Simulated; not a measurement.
# K2F6Sn, PBE: a self-consistent calculation at fixed positions

Program: an electronic-structure code (development build), plane waves with its own PAW datasets. The cell is a known structure type with other elements put in, at an estimated volume. It was generated, and needn't be a real material.

## Input

Lengths are in Å, energies in eV and positions fractional. Keys for the starting density, mixing and convergence are left out.

```yaml
crystal:
  lattice:
    - [5.758858, 0.0, 0.0]
    - [-2.879429, 4.98732, 0.0]
    - [0.0, 0.0, 4.739679]
  atoms:
    - { symbol: K, position: [0.3333, 0.6667, 0.695] }
    - { symbol: K, position: [0.6667, 0.3333, 0.305] }
    - { symbol: F, position: [0.144, 0.856, 0.213] }
    - { symbol: F, position: [0.144, 0.288, 0.213] }
    - { symbol: F, position: [0.712, 0.856, 0.213] }
    - { symbol: F, position: [0.856, 0.144, 0.787] }
    - { symbol: F, position: [0.288, 0.144, 0.787] }
    - { symbol: F, position: [0.856, 0.712, 0.787] }
    - { symbol: Sn, position: [0.0, 0.0, 0.0] }
kpoints:
  mp_grid: { grid: [4, 4, 4], shift: [0.0, 0.0, 0.5] }
magnetization:
  spin_polarized: false
scf:
  occupations: { method: fermi_dirac }
  lower_state_search: "off"
hamiltonian:
  pseudopotentials: { kind: paw }
  xc: pbe
basis:
  ecutwfc: 420
```

## Result

- Free energy: -13952.4714 eV per cell, -1550.2746 eV per atom (its zero depends on the PAW datasets)
- Energy extrapolated to zero smearing: -13952.4714 eV per cell
- Valence electrons: 74
- k-points at the start of the run: 20
- Spin: not polarised

Electrons near each atom are the smooth valence density's integral over a sphere (radii in Å: K 1.40, F 0.96, Sn 1.40). The spheres may overlap, only waves up to 11 Å⁻¹ are summed, and the values aren't ionic charges.

| Atom | Electrons |
|---|---|
| K 1 | 7.80 |
| K 2 | 7.80 |
| F 3 | 6.88 |
| F 4 | 6.88 |
| F 5 | 6.88 |
| F 6 | 6.88 |
| F 7 | 6.88 |
| F 8 | 6.88 |
| Sn 9 | 15.89 |

Long-wave Fourier components of the smooth valence density, as its integral over the cell times exp(-iG·r), in electrons:

| h k l | d, Å | Re | Im |
|---|---|---|---|
| 0 1 0 | 4.987 | 17.0 | 0.00 |
| 1 0 0 | 4.987 | 17.0 | 0.00 |
| 1 -1 0 | 4.987 | 16.9 | 0.00 |
| 0 0 1 | 4.740 | 14.9 | 0.00 |
| 0 1 1 | 3.436 | 11.2 | 0.00 |
| 0 1 -1 | 3.436 | 15.8 | 0.00 |
| 1 0 1 | 3.436 | 15.8 | 0.00 |
| 1 0 -1 | 3.436 | 11.2 | 0.00 |
| 1 -1 1 | 3.436 | 11.2 | 0.00 |
| 1 -1 -1 | 3.436 | 15.8 | 0.00 |
| 1 1 0 | 2.879 | 8.66 | 0.00 |
| 1 -2 0 | 2.879 | 8.66 | 0.00 |
| 2 -1 0 | 2.879 | 8.66 | 0.00 |
| 0 2 0 | 2.494 | -10.7 | 0.00 |

This state isn't known to be the ground state.
